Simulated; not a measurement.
# InAg2Sc, r2SCAN: a self-consistent calculation at fixed positions

Program: an electronic-structure code (development build), plane waves with its own PAW datasets. The cell is a known structure type with other elements put in, then strained and with its atoms displaced. It was generated, and needn't be a real material.

## Input

Lengths are in Å, energies in eV and positions fractional. Keys for the starting density, mixing and convergence are left out.

```yaml
crystal:
  lattice:
    - [0.080472, 3.3703, 3.332986]
    - [3.49679, 0.032799, 3.380659]
    - [3.504597, 3.42578, 0.024992]
  atoms:
    - { symbol: In, position: [0.455651, 0.403617, 0.633881] }
    - { symbol: Ag, position: [0.206935, 0.319449, 0.23535] }
    - { symbol: Ag, position: [0.753872, 0.8209, 0.714476] }
    - { symbol: Sc, position: [0.955097, 0.054075, 0.96404] }
kpoints:
  mp_grid: { grid: [5, 5, 5], shift: [0.5, 0.5, 0.0] }
magnetization:
  spin_polarized: false
scf:
  occupations: { method: fermi_dirac }
  lower_state_search: "off"
hamiltonian:
  pseudopotentials: { kind: paw }
  xc: r2scan
basis:
  ecutwfc: 500
```

## Result

- Free energy: -22959.8688 eV per cell, -5739.9672 eV per atom (its zero depends on the PAW datasets)
- Energy extrapolated to zero smearing: -22959.8422 eV per cell
- Valence electrons: 62
- k-points at the start of the run: 63
- Spin: not polarised

Electrons near each atom are the smooth valence density's integral over a sphere (radii in Å: In 1.40, Ag 1.40, Sc 1.40). The spheres may overlap, only waves up to 11 Å⁻¹ are summed, and the values aren't ionic charges.

| Atom | Electrons |
|---|---|
| In 1 | 11.84 |
| Ag 2 | 18.27 |
| Ag 3 | 18.32 |
| Sc 4 | 9.51 |

Long-wave Fourier components of the smooth valence density, as the integral over the cell of the density times exp(-iG·r), in electrons:

| h k l | d, Å | Re | Im |
|---|---|---|---|
| 1 1 1 | 3.971 | -4.28 | 1.32 |
| 0 0 1 | 3.933 | -0.65 | 8.34 |
| 0 1 0 | 3.923 | -0.29 | -7.89 |
| 1 0 0 | 3.849 | 2.71 | 0.11 |
| 0 1 1 | 3.459 | -11.3 | 4.98 |
| 1 0 1 | 3.381 | -13.2 | -8.64 |
| 1 1 0 | 3.344 | -13.5 | 14.4 |
| 1 1 2 | 2.450 | 30.2 | -2.44 |
| 1 2 1 | 2.430 | 27.1 | -9.07 |
| 1 -1 0 | 2.387 | 26.9 | 12.0 |
| 0 1 -1 | 2.386 | 21.9 | -8.44 |
| 1 0 -1 | 2.379 | 27.6 | 4.88 |
| 2 1 1 | 2.369 | 29.9 | 3.27 |
| 1 2 2 | 2.101 | -0.13 | 0.99 |

This state isn't known to be the ground state.
